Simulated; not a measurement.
# Tb2Cd6, PBE: a self-consistent calculation at fixed positions

Program: an electronic-structure code (development build), plane waves with its own PAW datasets. The cell matches entry 1524115 of the Crystallography Open Database, at 1.049 times its volume per atom.

## Input

Lengths are in Å, energies in eV and positions fractional. Keys for the starting density, mixing and convergence are left out.

```yaml
crystal:
  lattice:
    - [6.69104373, 0.0, 0.0]
    - [-3.34552187, 5.79461661, 0.0]
    - [0.0, 0.0, 5.00431137]
  atoms:
    - { symbol: Tb, position: [0.3333, 0.6667, 0.25], spin: 6.0 }
    - { symbol: Tb, position: [0.6666, 0.3333, 0.75], spin: -6.0 }
    - { symbol: Cd, position: [0.833, 0.666, 0.25] }
    - { symbol: Cd, position: [0.167, 0.833, 0.75] }
    - { symbol: Cd, position: [0.334, 0.167, 0.25] }
    - { symbol: Cd, position: [0.167, 0.334, 0.75] }
    - { symbol: Cd, position: [0.833, 0.167, 0.25] }
    - { symbol: Cd, position: [0.666, 0.833, 0.75] }
kpoints:
  mp_grid: { grid: [3, 3, 4], shift: [0.0, 0.0, 0.0] }
magnetization:
  spin_polarized: true
scf:
  occupations: { method: fermi_dirac }
hamiltonian:
  pseudopotentials: { kind: paw }
  xc: pbe
basis:
  ecutwfc: 420
```

## Result

- Free energy: -69416.5498 eV per cell, -8677.0687 eV per atom (its zero depends on the PAW datasets)
- Energy extrapolated to zero smearing: -69416.2889 eV per cell
- Valence electrons: 158
- k-points at the start of the run: 19 (the crystal's symmetry wasn't imposed)
- Spin: collinear
- Total spin moment of the cell: about 0.0 μB

Electrons near each atom are the smooth valence density's integral over a sphere (radii in Å: Tb 1.40, Cd 1.40). The spheres may overlap, only waves up to 11 Å⁻¹ are summed, and the values aren't ionic charges. The spin moments are the program's own, from other spheres that don't overlap.

| Atom | Electrons | Spin moment, μB |
|---|---|---|
| Tb 1 | 16.74 | 5.83 |
| Tb 2 | 16.74 | -5.83 |
| Cd 3 | 18.76 | 0.00 |
| Cd 4 | 18.76 | 0.00 |
| Cd 5 | 18.76 | 0.00 |
| Cd 6 | 18.76 | 0.00 |
| Cd 7 | 18.76 | 0.00 |
| Cd 8 | 18.76 | 0.00 |

Long-wave Fourier components of the smooth valence density, as its integral over the cell times exp(-iG·r), in electrons:

| h k l | d, Å | Re | Im |
|---|---|---|---|
| 0 1 0 | 5.795 | 1.33 | 0.00 |
| 1 -1 0 | 5.795 | 1.32 | -0.01 |
| 1 0 0 | 5.795 | 1.32 | -0.01 |
| 0 1 1 | 3.787 | -3.49 | 0.00 |
| 0 1 -1 | 3.787 | 3.49 | 0.00 |
| 1 -1 1 | 3.787 | -3.50 | 0.01 |
| 1 -1 -1 | 3.787 | 3.50 | -0.01 |
| 1 0 1 | 3.787 | 3.50 | -0.01 |
| 1 0 -1 | 3.787 | -3.50 | 0.01 |
| 1 -2 0 | 3.345 | -4.01 | 0.01 |
| 1 1 0 | 3.345 | -4.01 | 0.01 |
| 2 -1 0 | 3.345 | -4.01 | 0.02 |
| 0 2 0 | 2.897 | -50.5 | 0.00 |
| 2 -2 0 | 2.897 | -50.5 | -0.01 |

This state isn't known to be the ground state. An open f shell has many self-consistent states, and a run often ends in a higher one.
